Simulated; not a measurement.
# Yb2GeAu, revPBE +U with spin-orbit coupling: a self-consistent calculation at fixed positions

Program: an electronic-structure code (development build), plane waves with its own PAW datasets. The cell is a known structure type with other elements put in, then strained and with its atoms displaced. It was generated, and needn't be a real material.

## Input

Lengths are in Å, energies in eV and positions fractional. Keys for the starting density, mixing and convergence are left out.

```yaml
crystal:
  lattice:
    - [0.104133, 3.635025, 3.58261]
    - [3.580117, 0.071872, 3.614872]
    - [3.48088, 3.568049, 0.171109]
  atoms:
    - { symbol: Yb, position: [0.26167, 0.249604, 0.242508], spin: 1, spin_axis: [0.6979, 0.71537, 0.03431] }
    - { symbol: Yb, position: [0.492384, 0.499222, 0.494805], spin: 1, spin_axis: [0.6979, 0.71537, 0.03431] }
    - { symbol: Ge, position: [0.003369, 0.999881, 0.999624] }
    - { symbol: Au, position: [0.751555, 0.758173, 0.74143] }
kpoints:
  mp_grid: { grid: [5, 5, 5], shift: [0.0, 0.5, 0.5] }
magnetization:
  noncollinear: true
  spin_orbit: true
scf:
  occupations: { method: cold, width: 0.0401 }
hamiltonian:
  pseudopotentials: { kind: paw_fr }
  xc: revpbe
  hubbard:
    projectors: all-electron-ortho-atomic
    sites: [{ species: Yb, l: f, u_eff: 7.34 }]
basis:
  ecutwfc: 420
```

## Result

- Free energy: -45135.3609 eV per cell, -11283.8402 eV per atom (its zero depends on the PAW datasets)
- Energy extrapolated to zero smearing: -45135.3609 eV per cell
- Valence electrons: 81
- k-points at the start of the run: 125
- Spin: spinor wavefunctions, with every site's spin moment under 0.01 μB

Electrons near each atom are the smooth valence density's integral over a sphere (radii in Å: Yb 1.40, Ge 1.40, Au 1.40). The spheres may overlap, only waves up to 11 Å⁻¹ are summed, and the values aren't ionic charges.

| Atom | Electrons |
|---|---|
| Yb 1 | 22.24 |
| Yb 2 | 22.24 |
| Ge 3 | 12.82 |
| Au 4 | 17.83 |

Eigenvalues of the Hubbard occupation matrices (spin and orbital together):

- Yb 1 4f: 0.99 0.99 0.99 0.99 0.99 0.99 1.00 1.00 1.00 1.00 1.00 1.00 1.00 1.00
- Yb 2 4f: 0.99 0.99 0.99 0.99 0.99 0.99 0.99 0.99 1.00 1.00 1.00 1.00 1.00 1.00

Long-wave Fourier components of the smooth valence density, as its integral over the cell times exp(-iG·r), in electrons:

| h k l | d, Å | Re | Im |
|---|---|---|---|
| 1 1 1 | 4.196 | -7.57 | 2.76 |
| 0 1 0 | 4.086 | -7.10 | -4.72 |
| 1 0 0 | 4.031 | -9.08 | -5.71 |
| 0 0 1 | 3.932 | -7.61 | -5.18 |
| 1 0 1 | 3.563 | -2.81 | 1.18 |
| 1 1 0 | 3.507 | -2.67 | 2.82 |
| 0 1 1 | 3.474 | -2.67 | -0.20 |
| 2 1 1 | 2.550 | 48.1 | 0.03 |
| 1 2 1 | 2.543 | 48.1 | 0.29 |
| 1 -1 0 | 2.488 | 47.2 | -0.26 |
| 1 1 2 | 2.487 | 47.2 | 2.38 |
| 0 1 -1 | 2.452 | 46.6 | -2.06 |
| 1 0 -1 | 2.399 | 45.7 | -2.27 |
| 2 1 2 | 2.176 | -6.09 | -7.51 |

This state isn't known to be the ground state.
